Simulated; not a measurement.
# Li2Ho2N4, r2SCAN +U: a self-consistent calculation at fixed positions

Program: an electronic-structure code (development build), plane waves with its own PAW datasets. The cell is a known structure type with other elements put in, at an estimated volume. It was generated, and needn't be a real material.

## Input

Lengths are in Å, energies in eV and positions fractional. Keys for the starting density, mixing and convergence are left out.

```yaml
crystal:
  lattice:
    - [0.0, 4.44762221, 0.0]
    - [4.44762221, 0.0, 0.0]
    - [2.2238111, 2.2238111, -5.59338566]
  atoms:
    - { symbol: Li, position: [0.625, 0.375, 0.25] }
    - { symbol: Li, position: [0.375, 0.625, 0.75] }
    - { symbol: Ho, position: [0.875, 0.125, 0.75], spin: 4.0 }
    - { symbol: Ho, position: [0.125, 0.875, 0.25], spin: 4.0 }
    - { symbol: "N", position: [0.33425, 0.08425, 0.8315] }
    - { symbol: "N", position: [0.08425, 0.33425, 0.3315] }
    - { symbol: "N", position: [0.66575, 0.91575, 0.1685] }
    - { symbol: "N", position: [0.91575, 0.66575, 0.6685] }
kpoints:
  mp_grid: { grid: [4, 4, 3], shift: [0.0, 0.0, 0.0] }
magnetization:
  spin_polarized: true
scf:
  occupations: { method: fermi_dirac, width: 0.0159 }
hamiltonian:
  pseudopotentials: { kind: paw }
  xc: r2scan
  hubbard:
    projectors: all-electron-ortho-atomic
    sites: [{ species: Ho, l: f, u_eff: 6.26 }]
basis:
  ecutwfc: 500
```

## Result

- Free energy: -24617.0722 eV per cell, -3077.1340 eV per atom (its zero depends on the PAW datasets)
- Energy extrapolated to zero smearing: -24617.0716 eV per cell
- Valence electrons: 68
- k-points at the start of the run: 26 (the crystal's symmetry wasn't imposed)
- Spin: collinear
- Total spin moment of the cell: about 4.5 μB

Electrons near each atom are the smooth valence density's integral over a sphere (radii in Å: Li 1.40, Ho 1.40, N 1.02). The spheres may overlap, only waves up to 11 Å⁻¹ are summed, and the values aren't ionic charges. The spin moments are the program's own, from other spheres that don't overlap.

| Atom | Electrons | Spin moment, μB |
|---|---|---|
| Li 1 | 2.81 | 0.00 |
| Li 2 | 2.81 | 0.00 |
| Ho 3 | 19.12 | 3.95 |
| Ho 4 | 19.12 | 3.95 |
| N 5 | 4.71 | -0.69 |
| N 6 | 4.71 | -0.93 |
| N 7 | 4.71 | -0.69 |
| N 8 | 4.71 | -0.93 |

Long-wave Fourier components of the smooth valence density, as its integral over the cell times exp(-iG·r), in electrons:

| h k l | d, Å | Re | Im |
|---|---|---|---|
| 0 1 0 | 4.133 | 22.7 | 0.00 |
| 1 0 0 | 4.133 | 22.7 | 0.00 |
| 0 1 1 | 4.133 | 22.7 | 0.00 |
| 1 0 1 | 4.133 | -22.7 | 0.00 |
| 0 1 -1 | 2.857 | -9.28 | 0.00 |
| 1 0 -1 | 2.857 | 9.25 | 0.00 |
| 0 1 2 | 2.857 | -9.28 | 0.00 |
| 1 0 2 | 2.857 | -9.25 | 0.00 |
| 0 0 2 | 2.797 | -36.0 | 0.00 |
| 1 1 0 | 2.741 | 17.6 | 0.00 |
| 1 -1 1 | 2.741 | -17.6 | 0.00 |
| 1 -1 -1 | 2.741 | 17.6 | 0.00 |
| 1 1 2 | 2.741 | -17.7 | 0.00 |
| 0 2 1 | 2.224 | 33.6 | 0.00 |

This state isn't known to be the ground state. An open f shell has many self-consistent states, and a run often ends in a higher one.
